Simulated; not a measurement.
# Cu2Bi4O7, a composed functional: a self-consistent calculation at fixed positions

Program: an electronic-structure code (development build), plane waves with its own PAW datasets. The cell is a crystal's, with a point defect. It was generated, and needn't be a real material.

## Input

Lengths are in Å, energies in eV and positions fractional. Keys for the starting density, mixing and convergence are left out.

```yaml
crystal:
  lattice:
    - [0.087992, -0.289302, 5.766161]
    - [4.474704, -4.394316, 3.158409]
    - [4.368349, 4.375953, -3.029986]
  atoms:
    - { symbol: Cu, position: [0.175747, 0.999427, 0.002729] }
    - { symbol: Cu, position: [0.673241, 0.001711, 0.000561] }
    - { symbol: Bi, position: [0.335178, 0.84221, 0.50144] }
    - { symbol: Bi, position: [0.165252, 0.501334, 0.836169] }
    - { symbol: Bi, position: [0.673161, 0.16041, 0.50774] }
    - { symbol: Bi, position: [0.831046, 0.502935, 0.163545] }
    - { symbol: O, position: [0.843579, 0.903162, 0.29858] }
    - { symbol: O, position: [0.748276, 0.709008, 0.904613] }
    - { symbol: O, position: [0.452897, 0.1009, 0.703534] }
    - { symbol: O, position: [0.54509, 0.299969, 0.094895] }
    - { symbol: O, position: [0.359727, 0.693684, 0.091916] }
    - { symbol: O, position: [0.047113, 0.902331, 0.689956] }
    - { symbol: O, position: [0.970878, 0.301399, 0.905368] }
kpoints:
  mp_grid: { grid: [4, 3, 3], shift: [0.5, 0.0, 0.5] }
magnetization:
  spin_polarized: false
scf:
  occupations: { method: fermi_dirac }
  lower_state_search: "off"
hamiltonian:
  pseudopotentials: { kind: paw }
  xc: { exchange: r2scan, correlation: pbesol }
basis:
  ecutwfc: 500
```

## Result

- Free energy: -66957.4838 eV per cell, -5150.5757 eV per atom (its zero depends on the PAW datasets)
- Energy extrapolated to zero smearing: -66957.4457 eV per cell
- Valence electrons: 140
- k-points at the start of the run: 18
- Spin: not polarised

Electrons near each atom are the smooth valence density's integral over a sphere (radii in Å: Cu 1.40, Bi 1.40, O 0.95). The spheres may overlap, only waves up to 11 Å⁻¹ are summed, and the values aren't ionic charges.

| Atom | Electrons |
|---|---|
| Cu 1 | 18.81 |
| Cu 2 | 19.28 |
| Bi 3 | 12.59 |
| Bi 4 | 12.73 |
| Bi 5 | 12.78 |
| Bi 6 | 12.63 |
| O 7 | 5.68 |
| O 8 | 5.68 |
| O 9 | 5.65 |
| O 10 | 5.71 |
| O 11 | 5.70 |
| O 12 | 5.73 |
| O 13 | 5.66 |

Long-wave Fourier components of the smooth valence density, as its integral over the cell times exp(-iG·r), in electrons:

| h k l | d, Å | Re | Im |
|---|---|---|---|
| 0 1 0 | 6.114 | 30.8 | 3.26 |
| 0 0 1 | 6.102 | 36.6 | 5.72 |
| 1 1 -1 | 4.986 | -4.99 | 1.81 |
| 1 1 0 | 4.882 | 1.43 | 4.42 |
| 1 0 -1 | 4.752 | -5.93 | -2.19 |
| 1 0 0 | 4.544 | -0.39 | 5.20 |
| 0 1 1 | 4.420 | 4.41 | 3.10 |
| 0 1 -1 | 4.225 | -1.77 | -5.03 |
| 1 2 0 | 3.352 | 24.6 | 9.91 |
| 1 2 -1 | 3.340 | -21.7 | -4.17 |
| 1 1 -2 | 3.293 | 19.4 | 4.81 |
| 1 0 -2 | 3.264 | -17.3 | -12.6 |
| 1 1 1 | 3.204 | -17.5 | -11.9 |
| 1 -1 -1 | 3.134 | 16.1 | 5.85 |

This state isn't known to be the ground state.
